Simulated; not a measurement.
# Tl2O8Ge2, a composed functional: a self-consistent calculation at fixed positions

Program: an electronic-structure code (development build), plane waves with its own PAW datasets. The cell is a known structure type with other elements put in, at an estimated volume. It was generated, and needn't be a real material.

## Input

Lengths are in Å, energies in eV and positions fractional. Keys for the starting density, mixing and convergence are left out.

```yaml
crystal:
  lattice:
    - [0.0, 5.212796, 0.0]
    - [5.212796, 0.0, 0.0]
    - [2.606398, 2.606398, -5.650945]
  atoms:
    - { symbol: Tl, position: [0.5, 0.5, 0.0] }
    - { symbol: Tl, position: [0.25, 0.75, 0.5] }
    - { symbol: O, position: [0.2548, 0.3486, 0.8356] }
    - { symbol: O, position: [0.0986, 0.1596, 0.3356] }
    - { symbol: O, position: [0.9096, 0.8158, 0.8356] }
    - { symbol: O, position: [0.5658, 0.5048, 0.3356] }
    - { symbol: O, position: [0.4952, 0.9014, 0.6644] }
    - { symbol: O, position: [0.6514, 0.0904, 0.1644] }
    - { symbol: O, position: [0.8404, 0.4342, 0.6644] }
    - { symbol: O, position: [0.1842, 0.7452, 0.1644] }
    - { symbol: Ge, position: [0.0, 0.0, 0.0] }
    - { symbol: Ge, position: [0.75, 0.25, 0.5] }
kpoints:
  mp_grid: { grid: [4, 4, 3], shift: [0.0, 0.0, 0.0] }
magnetization:
  spin_polarized: false
scf:
  occupations: { method: cold, width: 0.0106 }
  lower_state_search: "off"
hamiltonian:
  pseudopotentials: { kind: paw }
  xc:
    exchange: { pbe: { weight: 1.0, kappa: 1.28, mu: 0.2217 } }
    correlation: pbesol
basis:
  ecutwfc: 420
```

## Result

- Free energy: -36114.3285 eV per cell, -3009.5274 eV per atom (its zero depends on the PAW datasets)
- Energy extrapolated to zero smearing: -36114.3285 eV per cell
- Valence electrons: 102
- k-points at the start of the run: 26
- Spin: not polarised

Electrons near each atom are the smooth valence density's integral over a sphere (radii in Å: Tl 1.40, O 0.95, Ge 1.40). The spheres may overlap, only waves up to 11 Å⁻¹ are summed, and the values aren't ionic charges.

| Atom | Electrons |
|---|---|
| Tl 1 | 11.17 |
| Tl 2 | 11.17 |
| O 3 | 5.56 |
| O 4 | 5.56 |
| O 5 | 5.56 |
| O 6 | 5.56 |
| O 7 | 5.56 |
| O 8 | 5.56 |
| O 9 | 5.56 |
| O 10 | 5.56 |
| Ge 11 | 13.60 |
| Ge 12 | 13.60 |

Long-wave Fourier components of the smooth valence density, as its integral over the cell times exp(-iG·r), in electrons:

| h k l | d, Å | Re | Im |
|---|---|---|---|
| 0 1 0 | 4.734 | 2.22 | -2.22 |
| 0 1 1 | 4.734 | 2.22 | 2.22 |
| 1 0 0 | 4.734 | 2.22 | 2.22 |
| 1 0 1 | 4.734 | 2.22 | -2.22 |
| 1 1 0 | 3.087 | 32.4 | 0.00 |
| 1 1 2 | 3.087 | 32.4 | 0.00 |
| 1 -1 1 | 3.087 | 32.4 | 0.00 |
| 1 -1 -1 | 3.087 | 32.4 | 0.00 |
| 0 1 2 | 3.053 | 7.75 | -7.75 |
| 0 1 -1 | 3.053 | 7.75 | 7.75 |
| 1 0 2 | 3.053 | 7.75 | 7.75 |
| 1 0 -1 | 3.053 | 7.75 | -7.75 |
| 0 0 2 | 2.825 | 15.1 | 0.00 |
| 0 2 1 | 2.606 | 4.50 | 0.00 |

This state isn't known to be the ground state.
